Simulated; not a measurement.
# Cr2S2, a composed functional: a self-consistent calculation at fixed positions

Program: an electronic-structure code (development build), plane waves with its own PAW datasets. The cell is a known structure type with other elements put in, at an estimated volume. It was generated, and needn't be a real material.

## Input

Lengths are in Å, energies in eV and positions fractional. Keys for the starting density, mixing and convergence are left out.

```yaml
crystal:
  lattice:
    - [2.610327, 5.220654, 2.610327]
    - [2.610327, 0.0, 2.610327]
    - [-2.610327, 0.0, 2.610327]
  atoms:
    - { symbol: Cr, position: [0.0, 0.0, 0.0], spin: 3.0 }
    - { symbol: Cr, position: [0.5, 0.0, 0.5], spin: 3.0 }
    - { symbol: S, position: [0.25, 0.25, 0.0], spin: 0.0 }
    - { symbol: S, position: [0.75, 0.25, 0.5], spin: 0.0 }
kpoints:
  mp_grid: { grid: [4, 6, 5], shift: [0.5, 0.0, 0.0] }
magnetization:
  spin_polarized: true
scf:
  occupations: { method: fermi_dirac }
hamiltonian:
  pseudopotentials: { kind: paw }
  xc: { exchange: rpw86, correlation: vwn5 }
basis:
  ecutwfc: 420
```

## Result

- Free energy: -8721.0866 eV per cell, -2180.2717 eV per atom (its zero depends on the PAW datasets)
- Energy extrapolated to zero smearing: -8721.0245 eV per cell
- Valence electrons: 40
- k-points at the start of the run: 60 (the crystal's symmetry wasn't imposed)
- Spin: collinear
- Total spin moment of the cell: about 0.0 μB

Electrons near each atom are the smooth valence density's integral over a sphere (radii in Å: Cr 1.40, S 1.32). The spheres may overlap, only waves up to 11 Å⁻¹ are summed, and the values aren't ionic charges. The spin moments are the program's own, from other spheres that don't overlap.

| Atom | Electrons | Spin moment, μB |
|---|---|---|
| Cr 1 | 13.63 | -2.32 |
| Cr 2 | 13.63 | 2.32 |
| S 3 | 5.77 | 0.00 |
| S 4 | 5.77 | 0.00 |

Long-wave Fourier components of the smooth valence density, as the integral over the cell of the density times exp(-iG·r), in electrons:

| h k l | d, Å | Re | Im |
|---|---|---|---|
| 0 1 0 | 3.014 | 18.9 | -5.48 |
| 1 0 1 | 3.014 | 18.9 | -5.47 |
| 1 0 -1 | 3.014 | 18.9 | -5.47 |
| 2 1 0 | 3.014 | 18.9 | 5.48 |
| 1 1 1 | 2.610 | 13.0 | 0.00 |
| 1 1 -1 | 2.610 | 13.0 | 0.00 |
| 2 0 0 | 2.610 | 13.0 | 0.00 |
| 0 0 2 | 1.846 | 13.3 | 0.00 |
| 1 -1 1 | 1.846 | 13.3 | 0.00 |
| 1 -1 -1 | 1.846 | 13.3 | 0.00 |
| 2 2 0 | 1.846 | 13.3 | 0.00 |
| 3 1 1 | 1.846 | 13.3 | 0.00 |
| 3 1 -1 | 1.846 | 13.3 | 0.00 |
| 0 1 -2 | 1.574 | 9.73 | -0.08 |

This state isn't known to be the ground state.
